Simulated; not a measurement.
# Zn8Sb8, r2SCAN: a self-consistent calculation at fixed positions

Program: an electronic-structure code (development build), plane waves with its own PAW datasets. The cell is strained, with displaced atoms. It was generated, and needn't be a real material.

## Input

Lengths are in Å, energies in eV and positions fractional. Keys for the starting density, mixing and convergence are left out.

```yaml
crystal:
  lattice:
    - [6.251363, 0.186821, 0.027022]
    - [0.23258, 8.022569, 0.028388]
    - [0.035266, 0.02976, 8.163908]
  atoms:
    - { symbol: Zn, position: [0.501281, 0.109387, 0.874897] }
    - { symbol: Zn, position: [0.036043, 0.854764, 0.382578] }
    - { symbol: Zn, position: [0.991516, 0.385578, 0.142236] }
    - { symbol: Zn, position: [0.488508, 0.617062, 0.640246] }
    - { symbol: Zn, position: [0.564728, 0.902545, 0.110493] }
    - { symbol: Zn, position: [0.955581, 0.05901, 0.629452] }
    - { symbol: Zn, position: [0.026169, 0.606394, 0.899855] }
    - { symbol: Zn, position: [0.459091, 0.383303, 0.35154] }
    - { symbol: Sb, position: [0.116718, 0.075596, 0.07311] }
    - { symbol: Sb, position: [0.338142, 0.939508, 0.616555] }
    - { symbol: Sb, position: [0.633021, 0.404693, 0.859341] }
    - { symbol: Sb, position: [0.845406, 0.605382, 0.40081] }
    - { symbol: Sb, position: [0.838962, 0.888728, 0.91459] }
    - { symbol: Sb, position: [0.619478, 0.090212, 0.404403] }
    - { symbol: Sb, position: [0.350294, 0.587974, 0.096706] }
    - { symbol: Sb, position: [0.123796, 0.409514, 0.629813] }
kpoints:
  mp_grid: { grid: [3, 3, 3], shift: [0.0, 0.5, 0.0] }
magnetization:
  spin_polarized: false
scf:
  occupations: { method: fermi_dirac, width: 0.0175 }
  lower_state_search: "off"
hamiltonian:
  pseudopotentials: { kind: paw }
  xc: r2scan
basis:
  ecutwfc: 500
```

## Result

- Free energy: -78596.7393 eV per cell, -4912.2962 eV per atom (its zero depends on the PAW datasets)
- Energy extrapolated to zero smearing: -78596.7385 eV per cell
- Valence electrons: 216
- k-points at the start of the run: 14
- Spin: not polarised

Electrons near each atom are the smooth valence density's integral over a sphere (radii in Å: Zn 1.40, Sb 1.40). The spheres may overlap, only waves up to 11 Å⁻¹ are summed, and the values aren't ionic charges.

| Atom | Electrons |
|---|---|
| Zn 1 | 11.27 |
| Zn 2 | 11.21 |
| Zn 3 | 11.09 |
| Zn 4 | 11.13 |
| Zn 5 | 11.30 |
| Zn 6 | 11.18 |
| Zn 7 | 11.31 |
| Zn 8 | 11.11 |
| Sb 9 | 13.12 |
| Sb 10 | 13.22 |
| Sb 11 | 13.15 |
| Sb 12 | 13.16 |
| Sb 13 | 13.36 |
| Sb 14 | 13.13 |
| Sb 15 | 13.13 |
| Sb 16 | 13.05 |

Long-wave Fourier components of the smooth valence density, as its integral over the cell times exp(-iG·r), in electrons:

| h k l | d, Å | Re | Im |
|---|---|---|---|
| 0 0 1 | 8.164 | 4.80 | 5.98 |
| 0 1 0 | 8.012 | 2.81 | 4.52 |
| 1 0 0 | 6.243 | 0.86 | 1.04 |
| 0 1 1 | 5.738 | 1.35 | 2.71 |
| 0 1 -1 | 5.699 | -2.06 | -2.37 |
| 1 1 0 | 5.071 | -3.29 | 13.8 |
| 1 0 1 | 4.979 | 2.51 | -0.90 |
| 1 0 -1 | 4.939 | 0.45 | 4.38 |
| 1 -1 0 | 4.790 | 0.45 | -1.23 |
| 1 1 1 | 4.329 | -0.56 | 6.37 |
| 1 1 -1 | 4.287 | -10.0 | -2.67 |
| 1 -1 1 | 4.136 | -0.97 | 9.20 |
| 1 -1 -1 | 4.127 | -2.68 | 10.6 |
| 0 0 2 | 4.082 | 19.9 | -0.20 |

This state isn't known to be the ground state.
